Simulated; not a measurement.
# F6PdZn, PBEsol with spin-orbit coupling: a self-consistent calculation at fixed positions

Program: an electronic-structure code (development build), plane waves with its own PAW datasets. The cell is strained, with displaced atoms. It was generated, and needn't be a real material.

## Input

Lengths are in Å, energies in eV and positions fractional. Keys for the starting density, mixing and convergence are left out.

```yaml
crystal:
  lattice:
    - [2.491998, 4.390116, 0.055177]
    - [-2.493749, 4.391127, -0.003759]
    - [0.054916, -2.899714, 4.33711]
  atoms:
    - { symbol: F, position: [0.252531, 0.650889, 0.782112] }
    - { symbol: F, position: [0.910484, 0.248554, 0.763382] }
    - { symbol: F, position: [0.605621, 0.886372, 0.759025] }
    - { symbol: F, position: [0.76397, 0.354373, 0.21454] }
    - { symbol: F, position: [0.109161, 0.753919, 0.216656] }
    - { symbol: F, position: [0.382127, 0.083003, 0.230128] }
    - { symbol: Pd, position: [0.036036, 0.014297, 0.00199], spin: 1, spin_axis: [0.01053, -0.55577, 0.83127] }
    - { symbol: Zn, position: [0.526482, 0.493541, 0.492405] }
kpoints:
  mp_grid: { grid: [4, 5, 4], shift: [0.5, 0.0, 0.0] }
magnetization:
  noncollinear: true
  spin_orbit: true
scf:
  occupations: { method: methfessel_paxton, width: 0.0709 }
hamiltonian:
  pseudopotentials: { kind: paw_fr }
  xc: pbesol
basis:
  ecutwfc: 420
```

## Result

- Free energy: -14986.6345 eV per cell, -1873.3293 eV per atom (its zero depends on the PAW datasets)
- Energy extrapolated to zero smearing: -14986.6345 eV per cell
- Valence electrons: 72
- k-points at the start of the run: 80
- Spin: spinor wavefunctions, with every site's spin moment under 0.01 μB

Electrons near each atom are the smooth valence density's integral over a sphere (radii in Å: F 0.96, Pd 1.40, Zn 1.40). The spheres may overlap, only waves up to 11 Å⁻¹ are summed, and the values aren't ionic charges.

| Atom | Electrons |
|---|---|
| F 1 | 6.85 |
| F 2 | 6.77 |
| F 3 | 6.66 |
| F 4 | 6.81 |
| F 5 | 6.69 |
| F 6 | 6.85 |
| Pd 7 | 19.44 |
| Zn 8 | 11.61 |

Long-wave Fourier components of the smooth valence density, as its integral over the cell times exp(-iG·r), in electrons:

| h k l | d, Å | Re | Im |
|---|---|---|---|
| 0 0 1 | 4.353 | 9.91 | -0.39 |
| 1 0 0 | 4.147 | 4.95 | -2.45 |
| 1 1 -1 | 4.146 | 4.48 | -1.93 |
| 0 1 0 | 4.097 | 6.92 | -0.44 |
| 1 1 0 | 3.664 | 25.8 | -7.88 |
| 0 1 -1 | 3.638 | 25.6 | -0.02 |
| 1 0 -1 | 3.567 | 24.6 | -4.79 |
| 1 0 1 | 2.642 | 15.8 | -4.28 |
| 1 1 -2 | 2.605 | 14.6 | -1.95 |
| 0 1 1 | 2.589 | 13.4 | -0.41 |
| 1 2 -1 | 2.525 | 4.42 | -4.93 |
| 2 1 -1 | 2.523 | 2.07 | -7.31 |
| 1 -1 0 | 2.492 | 1.10 | -2.14 |
| 1 1 1 | 2.257 | 3.41 | -2.31 |

This state isn't known to be the ground state.
